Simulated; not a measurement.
# Yb2Ni2Al4, LDA: a self-consistent calculation at fixed positions

Program: an electronic-structure code (development build), plane waves with its own PAW datasets. The cell is strained, with displaced atoms. It was generated, and needn't be a real material.

## Input

Lengths are in Å, energies in eV and positions fractional. Keys for the starting density, mixing and convergence are left out.

```yaml
crystal:
  lattice:
    - [4.1275, 0.003859, -0.049954]
    - [2.059027, -4.964987, -0.062398]
    - [0.084374, -0.051645, -6.920984]
  atoms:
    - { symbol: Yb, position: [0.474665, 0.094418, 0.750375] }
    - { symbol: Yb, position: [0.571805, 0.876223, 0.24507] }
    - { symbol: Ni, position: [0.720134, 0.585582, 0.728785] }
    - { symbol: Ni, position: [0.278241, 0.381178, 0.289194] }
    - { symbol: Al, position: [0.121652, 0.745428, 0.936548] }
    - { symbol: Al, position: [0.796476, 0.327505, 0.445437] }
    - { symbol: Al, position: [0.877014, 0.271032, 0.05569] }
    - { symbol: Al, position: [0.18848, 0.680466, 0.551226] }
kpoints:
  mp_grid: { grid: [5, 4, 3], shift: [0.0, 0.0, 0.0] }
magnetization:
  spin_polarized: false
scf:
  occupations: { method: fermi_dirac, width: 0.1049 }
  lower_state_search: "off"
hamiltonian:
  pseudopotentials: { kind: paw }
  xc: lda
basis:
  ecutwfc: 420
```

## Result

- Free energy: -40723.0997 eV per cell, -5090.3875 eV per atom (its zero depends on the PAW datasets)
- Energy extrapolated to zero smearing: -40722.9364 eV per cell
- Valence electrons: 96
- k-points at the start of the run: 31
- Spin: not polarised

Electrons near each atom are the smooth valence density's integral over a sphere (radii in Å: Yb 1.40, Ni 1.38, Al 1.40). The spheres may overlap, only waves up to 11 Å⁻¹ are summed, and the values aren't ionic charges.

| Atom | Electrons |
|---|---|
| Yb 1 | 22.19 |
| Yb 2 | 22.20 |
| Ni 3 | 17.89 |
| Ni 4 | 17.92 |
| Al 5 | 2.13 |
| Al 6 | 2.41 |
| Al 7 | 2.09 |
| Al 8 | 2.34 |

Long-wave Fourier components of the smooth valence density, as its integral over the cell times exp(-iG·r), in electrons:

| h k l | d, Å | Re | Im |
|---|---|---|---|
| 0 0 1 | 6.919 | -5.77 | 0.43 |
| 0 1 0 | 4.966 | 3.95 | 0.26 |
| 0 1 1 | 4.064 | 10.3 | 2.03 |
| 0 1 -1 | 4.006 | 1.45 | 1.68 |
| 1 0 0 | 3.814 | -38.3 | 5.19 |
| 1 1 0 | 3.808 | -44.8 | 0.37 |
| 0 0 2 | 3.459 | -59.8 | 2.14 |
| 1 1 1 | 3.377 | 13.2 | 1.96 |
| 1 0 1 | 3.364 | -15.4 | 0.12 |
| 1 0 -1 | 3.317 | 17.4 | 3.49 |
| 1 1 -1 | 3.297 | -9.46 | -4.71 |
| 0 1 2 | 2.859 | 1.48 | -3.13 |
| 0 1 -2 | 2.819 | -11.9 | 1.35 |
| 1 1 2 | 2.597 | 29.7 | -0.66 |

This state isn't known to be the ground state.
